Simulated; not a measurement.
# LuCd2O4, r2SCAN: a self-consistent calculation at fixed positions

Program: an electronic-structure code (development build), plane waves with its own PAW datasets. The cell is a known structure type with other elements put in, at an estimated volume. It was generated, and needn't be a real material.

## Input

Lengths are in Å, energies in eV and positions fractional. Keys for the starting density, mixing and convergence are left out.

```yaml
crystal:
  lattice:
    - [3.799459, 0.0, 0.0]
    - [-1.899729, 3.290431, 0.0]
    - [0.0, -2.193617, 9.305581]
  atoms:
    - { symbol: Lu, position: [0.0, 0.0, 0.0] }
    - { symbol: Cd, position: [0.21518, 0.43036, 0.64554] }
    - { symbol: Cd, position: [0.78482, 0.56964, 0.35446] }
    - { symbol: O, position: [0.1281, 0.2562, 0.3843] }
    - { symbol: O, position: [0.8719, 0.7438, 0.6157] }
    - { symbol: O, position: [0.2926, 0.5852, 0.8778] }
    - { symbol: O, position: [0.7074, 0.4148, 0.1222] }
kpoints:
  mp_grid: { grid: [6, 6, 2], shift: [0.0, 0.0, 0.0] }
magnetization:
  spin_polarized: false
scf:
  occupations: { method: fermi_dirac }
  lower_state_search: "off"
hamiltonian:
  pseudopotentials: { kind: paw }
  xc: r2scan
basis:
  ecutwfc: 500
```

## Result

- Free energy: -33556.2351 eV per cell, -4793.7479 eV per atom (its zero depends on the PAW datasets)
- Energy extrapolated to zero smearing: -33556.1527 eV per cell
- Valence electrons: 89
- k-points at the start of the run: 26
- Spin: not polarised

Electrons near each atom are the smooth valence density's integral over a sphere (radii in Å: Lu 1.40, Cd 1.40, O 0.95). The spheres may overlap, only waves up to 11 Å⁻¹ are summed, and the values aren't ionic charges.

| Atom | Electrons |
|---|---|
| Lu 1 | 22.58 |
| Cd 2 | 18.75 |
| Cd 3 | 18.75 |
| O 4 | 5.56 |
| O 5 | 5.56 |
| O 6 | 5.61 |
| O 7 | 5.61 |

Long-wave Fourier components of the smooth valence density, as its integral over the cell times exp(-iG·r), in electrons:

| h k l | d, Å | Re | Im |
|---|---|---|---|
| 0 0 1 | 9.306 | 0.15 | 0.00 |
| 0 0 2 | 4.653 | 13.9 | 0.00 |
| 1 0 0 | 3.268 | 28.1 | 0.00 |
| 1 -1 0 | 3.268 | 28.1 | 0.00 |
| 0 1 -1 | 3.268 | 28.1 | 0.00 |
| 1 0 -1 | 3.203 | -16.2 | 0.00 |
| 0 1 0 | 3.203 | -16.2 | 0.00 |
| 1 -1 1 | 3.203 | -16.2 | 0.00 |
| 0 0 3 | 3.102 | 41.9 | 0.00 |
| 1 0 1 | 2.976 | 29.6 | 0.00 |
| 1 -1 -1 | 2.976 | 29.6 | 0.00 |
| 0 1 -2 | 2.976 | 29.6 | 0.00 |
| 1 0 -2 | 2.835 | 25.6 | 0.00 |
| 1 -1 2 | 2.835 | 25.6 | 0.00 |

This state isn't known to be the ground state.
